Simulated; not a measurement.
# O4Na2V2, r2SCAN: a self-consistent calculation at fixed positions

Program: an electronic-structure code (development build), plane waves with its own PAW datasets. The cell is a known structure type with other elements put in, at an estimated volume. It was generated, and needn't be a real material.

## Input

Lengths are in Å, energies in eV and positions fractional. Keys for the starting density, mixing and convergence are left out.

```yaml
crystal:
  lattice:
    - [4.183713, 5.325128, 0.0]
    - [2.787517, 5.291052, 3.224694]
    - [4.182576, -0.034076, 3.224694]
  atoms:
    - { symbol: O, position: [0.3675, 0.8625, 0.0575] }
    - { symbol: O, position: [0.8675, 0.3625, 0.5575] }
    - { symbol: O, position: [0.1325, 0.6375, 0.4425] }
    - { symbol: O, position: [0.6325, 0.1375, 0.9425] }
    - { symbol: Na, position: [0.0, 0.5, 0.0] }
    - { symbol: Na, position: [0.5, 0.0, 0.5] }
    - { symbol: V, position: [0.0, 0.0, 0.0], spin: 2.0 }
    - { symbol: V, position: [0.5, 0.5, 0.5], spin: -2.0 }
kpoints:
  mp_grid: { grid: [5, 6, 4], shift: [0.0, 0.0, 0.5] }
magnetization:
  spin_polarized: true
scf:
  occupations: { method: fermi_dirac, width: 0.0713 }
hamiltonian:
  pseudopotentials: { kind: paw }
  xc: r2scan
basis:
  ecutwfc: 500
```

## Result

- Free energy: -11091.8043 eV per cell, -1386.4755 eV per atom (its zero depends on the PAW datasets)
- Energy extrapolated to zero smearing: -11091.8027 eV per cell
- Valence electrons: 68
- k-points at the start of the run: 60
- Spin: collinear
- Total spin moment of the cell: about 0.0 μB

Electrons near each atom are the smooth valence density's integral over a sphere (radii in Å: O 0.95, Na 1.40, V 1.40). The spheres may overlap, only waves up to 11 Å⁻¹ are summed, and the values aren't ionic charges. The spin moments are the program's own, from other spheres that don't overlap.

| Atom | Electrons | Spin moment, μB |
|---|---|---|
| O 1 | 5.79 | 0.02 |
| O 2 | 5.79 | -0.02 |
| O 3 | 5.79 | -0.02 |
| O 4 | 5.79 | 0.02 |
| Na 5 | 8.44 | 0.00 |
| Na 6 | 8.44 | 0.00 |
| V 7 | 13.23 | 1.22 |
| V 8 | 13.23 | -1.22 |

Long-wave Fourier components of the smooth valence density, as the integral over the cell of the density times exp(-iG·r), in electrons:

| h k l | d, Å | Re | Im |
|---|---|---|---|
| 1 1 0 | 5.325 | 8.67 | 0.00 |
| 0 1 1 | 3.225 | 20.2 | 0.00 |
| 1 0 -1 | 2.771 | 22.0 | 0.00 |
| 1 2 1 | 2.745 | 38.3 | 0.00 |
| 2 2 0 | 2.662 | 11.5 | 0.00 |
| 2 1 1 | 2.492 | -6.80 | 0.00 |
| 1 1 2 | 2.491 | -6.79 | 0.00 |
| 1 0 1 | 2.487 | 12.6 | 0.00 |
| 2 2 2 | 2.486 | 12.6 | 0.00 |
| 3 2 1 | 2.081 | 32.7 | 0.00 |
| 0 0 2 | 2.080 | 32.7 | 0.00 |
| 0 1 -1 | 2.073 | 5.30 | 0.00 |
| 3 3 2 | 2.072 | 5.31 | 0.00 |
| 2 1 -1 | 2.064 | -11.3 | 0.00 |

This state isn't known to be the ground state.
